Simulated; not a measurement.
# Zr4C2Te2, a composed functional: a self-consistent calculation at fixed positions

Program: an electronic-structure code (development build), plane waves with its own PAW datasets. The cell is a known structure type with other elements put in, then strained and with its atoms displaced. It was generated, and needn't be a real material.

## Input

Lengths are in Å, energies in eV and positions fractional. Keys for the starting density, mixing and convergence are left out.

```yaml
crystal:
  lattice:
    - [1.93034, 3.144661, 0.100167]
    - [-1.711758, 3.018463, 0.182661]
    - [-0.294172, 0.582288, 12.714987]
  atoms:
    - { symbol: Zr, position: [0.293782, 0.359895, 0.101521] }
    - { symbol: Zr, position: [0.67883, 0.635023, 0.617134] }
    - { symbol: Zr, position: [0.321961, 0.349285, 0.414814] }
    - { symbol: Zr, position: [0.604217, 0.705982, 0.89254] }
    - { symbol: C, position: [0.066427, 0.957736, 0.000532] }
    - { symbol: C, position: [0.987902, 0.033927, 0.495363] }
    - { symbol: Te, position: [0.720521, 0.588685, 0.257971] }
    - { symbol: Te, position: [0.265731, 0.382405, 0.755527] }
kpoints:
  mp_grid: { grid: [6, 6, 2], shift: [0.5, 0.5, 0.5] }
magnetization:
  spin_polarized: false
scf:
  occupations: { method: fermi_dirac }
  lower_state_search: "off"
hamiltonian:
  pseudopotentials: { kind: paw }
  xc: { exchange: r2scan, correlation: pbe }
basis:
  ecutwfc: 500
```

## Result

- Free energy: -31275.3683 eV per cell, -3909.4210 eV per atom (its zero depends on the PAW datasets)
- Energy extrapolated to zero smearing: -31275.3253 eV per cell
- Valence electrons: 88
- k-points at the start of the run: 36
- Spin: not polarised

Electrons near each atom are the smooth valence density's integral over a sphere (radii in Å: Zr 1.40, C 1.06, Te 1.40). The spheres may overlap, only waves up to 11 Å⁻¹ are summed, and the values aren't ionic charges.

| Atom | Electrons |
|---|---|
| Zr 1 | 10.15 |
| Zr 2 | 10.18 |
| Zr 3 | 10.20 |
| Zr 4 | 10.26 |
| C 5 | 3.75 |
| C 6 | 3.74 |
| Te 7 | 14.52 |
| Te 8 | 14.73 |

Long-wave Fourier components of the smooth valence density, as its integral over the cell times exp(-iG·r), in electrons:

| h k l | d, Å | Re | Im |
|---|---|---|---|
| 0 0 1 | 12.663 | -0.44 | 2.08 |
| 0 0 2 | 6.332 | -9.60 | 1.55 |
| 0 0 3 | 4.221 | -0.62 | -2.24 |
| 1 0 0 | 3.230 | -10.2 | -3.22 |
| 0 0 4 | 3.166 | 4.22 | 0.18 |
| 1 0 1 | 3.133 | 5.74 | -5.06 |
| 1 0 -1 | 3.127 | -7.87 | -1.45 |
| 1 1 0 | 3.066 | -15.2 | -2.90 |
| 1 1 1 | 3.046 | -4.01 | -1.97 |
| 0 1 0 | 3.029 | -23.2 | -0.45 |
| 0 1 1 | 3.007 | 1.35 | 3.65 |
| 1 1 -1 | 2.918 | 3.42 | 1.59 |
| 0 1 -1 | 2.889 | 1.90 | 0.98 |
| 1 0 2 | 2.883 | 4.93 | -6.27 |

This state isn't known to be the ground state.
